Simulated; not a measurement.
# Zr4Rh4, a composed functional: a self-consistent calculation at fixed positions

Program: an electronic-structure code (development build), plane waves with its own PAW datasets. The cell is disordered. It was generated, and needn't be a real material.

## Input

Lengths are in Å, energies in eV and positions fractional. Keys for the starting density, mixing and convergence are left out.

```yaml
crystal:
  lattice:
    - [5.785489, -0.639913, -0.703847]
    - [-0.142747, 5.367323, 1.407916]
    - [-0.227836, -0.617664, 4.785173]
  atoms:
    - { symbol: Zr, position: [0.016264, 0.002303, 0.169119] }
    - { symbol: Zr, position: [0.508427, 0.10354, 0.118613] }
    - { symbol: Zr, position: [0.748279, 0.892002, 0.63675] }
    - { symbol: Zr, position: [0.078177, 0.525994, 0.009551] }
    - { symbol: Rh, position: [0.549505, 0.597364, 0.091957] }
    - { symbol: Rh, position: [0.434991, 0.401776, 0.635685] }
    - { symbol: Rh, position: [0.86724, 0.485655, 0.476602] }
    - { symbol: Rh, position: [0.280781, 0.891815, 0.662727] }
kpoints:
  mp_grid: { grid: [3, 4, 4], shift: [0.5, 0.0, 0.5] }
magnetization:
  spin_polarized: false
scf:
  occupations: { method: fermi_dirac, width: 0.0126 }
  lower_state_search: "off"
hamiltonian:
  pseudopotentials: { kind: paw }
  xc: { exchange: { rpbe: 0.1, b88: 0.9 }, correlation: lda }
basis:
  ecutwfc: 420
```

## Result

- Free energy: -42847.0057 eV per cell, -5355.8757 eV per atom (its zero depends on the PAW datasets)
- Energy extrapolated to zero smearing: -42847.0029 eV per cell
- Valence electrons: 116
- k-points at the start of the run: 24
- Spin: not polarised

Electrons near each atom are the smooth valence density's integral over a sphere (radii in Å: Zr 1.40, Rh 1.40). The spheres may overlap, only waves up to 11 Å⁻¹ are summed, and the values aren't ionic charges.

| Atom | Electrons |
|---|---|
| Zr 1 | 10.31 |
| Zr 2 | 10.21 |
| Zr 3 | 10.22 |
| Zr 4 | 10.19 |
| Rh 5 | 16.47 |
| Rh 6 | 16.21 |
| Rh 7 | 16.37 |
| Rh 8 | 16.36 |

Long-wave Fourier components of the smooth valence density, as its integral over the cell times exp(-iG·r), in electrons:

| h k l | d, Å | Re | Im |
|---|---|---|---|
| 1 0 0 | 5.734 | -12.3 | -0.33 |
| 0 1 0 | 5.447 | -12.2 | 9.47 |
| 0 0 1 | 4.747 | -4.92 | 5.34 |
| 1 -1 0 | 4.270 | 4.54 | -12.8 |
| 1 0 -1 | 3.923 | -16.7 | 2.70 |
| 0 1 1 | 3.785 | -1.78 | 5.00 |
| 1 1 0 | 3.691 | 3.50 | -6.17 |
| 1 -1 -1 | 3.511 | 3.11 | 14.7 |
| 1 0 1 | 3.438 | 6.44 | -11.2 |
| 0 1 -1 | 3.403 | 5.93 | 0.30 |
| 1 1 -1 | 2.933 | 8.74 | 2.14 |
| 1 -1 1 | 2.920 | 7.30 | 8.60 |
| 1 1 1 | 2.895 | -2.86 | 4.48 |
| 2 0 0 | 2.867 | 13.5 | 9.18 |

This state isn't known to be the ground state.
